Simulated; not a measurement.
# Pb2Rh4Pr4, PBE: a self-consistent calculation at fixed positions

Program: an electronic-structure code (development build), plane waves with its own PAW datasets. The cell is a known structure type with other elements put in, then strained and with its atoms displaced. It was generated, and needn't be a real material.

## Input

Lengths are in Å, energies in eV and positions fractional. Keys for the starting density, mixing and convergence are left out.

```yaml
crystal:
  lattice:
    - [7.79567, 0.211749, -0.084623]
    - [0.211749, 7.577582, 0.000335]
    - [-0.04121, 0.000163, 3.882027]
  atoms:
    - { symbol: Pb, position: [0.007984, 0.996281, 0.981843] }
    - { symbol: Pb, position: [0.500451, 0.493271, 0.035829] }
    - { symbol: Rh, position: [0.405008, 0.866818, 0.979358] }
    - { symbol: Rh, position: [0.108851, 0.378535, 0.022145] }
    - { symbol: Rh, position: [0.627514, 0.129972, 0.999863] }
    - { symbol: Rh, position: [0.890408, 0.611457, 0.00756] }
    - { symbol: Pr, position: [0.187851, 0.685493, 0.534129] }
    - { symbol: Pr, position: [0.30505, 0.14728, 0.475717] }
    - { symbol: Pr, position: [0.813582, 0.324245, 0.458714] }
    - { symbol: Pr, position: [0.680597, 0.832973, 0.541422] }
kpoints:
  mp_grid: { grid: [3, 3, 5], shift: [0.0, 0.0, 0.0] }
magnetization:
  spin_polarized: false
scf:
  occupations: { method: fermi_dirac }
  lower_state_search: "off"
hamiltonian:
  pseudopotentials: { kind: paw }
  xc: pbe
basis:
  ecutwfc: 420
```

## Result

- Free energy: -77166.9854 eV per cell, -7716.6985 eV per atom (its zero depends on the PAW datasets)
- Energy extrapolated to zero smearing: -77166.2351 eV per cell
- Valence electrons: 148
- k-points at the start of the run: 23
- Spin: not polarised

Electrons near each atom are the smooth valence density's integral over a sphere (radii in Å: Pb 1.40, Rh 1.40, Pr 1.40). The spheres may overlap, only waves up to 11 Å⁻¹ are summed, and the values aren't ionic charges.

| Atom | Electrons |
|---|---|
| Pb 1 | 12.16 |
| Pb 2 | 12.13 |
| Rh 3 | 16.37 |
| Rh 4 | 16.34 |
| Rh 5 | 16.30 |
| Rh 6 | 16.35 |
| Pr 7 | 10.49 |
| Pr 8 | 10.50 |
| Pr 9 | 10.54 |
| Pr 10 | 10.53 |

Long-wave Fourier components of the smooth valence density, as the integral over the cell of the density times exp(-iG·r), in electrons:

| h k l | d, Å | Re | Im |
|---|---|---|---|
| 1 0 0 | 7.785 | 0.46 | 1.52 |
| 0 1 0 | 7.569 | 0.78 | 0.28 |
| 1 1 0 | 5.583 | -14.0 | -3.28 |
| 1 -1 0 | 5.284 | -19.2 | 1.36 |
| 2 0 0 | 3.893 | 6.65 | -2.77 |
| 0 0 1 | 3.881 | 40.1 | -1.28 |
| 0 2 0 | 3.784 | 3.73 | 1.22 |
| 2 1 0 | 3.542 | -18.3 | 1.06 |
| 1 0 -1 | 3.504 | -0.26 | 2.75 |
| 1 2 0 | 3.480 | 11.7 | -1.77 |
| 0 1 1 | 3.455 | -10.3 | 4.94 |
| 0 1 -1 | 3.452 | 4.18 | -7.17 |
| 1 0 1 | 3.444 | 0.99 | 1.43 |
| 2 -1 0 | 3.387 | 14.0 | -5.68 |

This state isn't known to be the ground state. Spin polarisation was switched off, and a magnetic state may lie much lower.
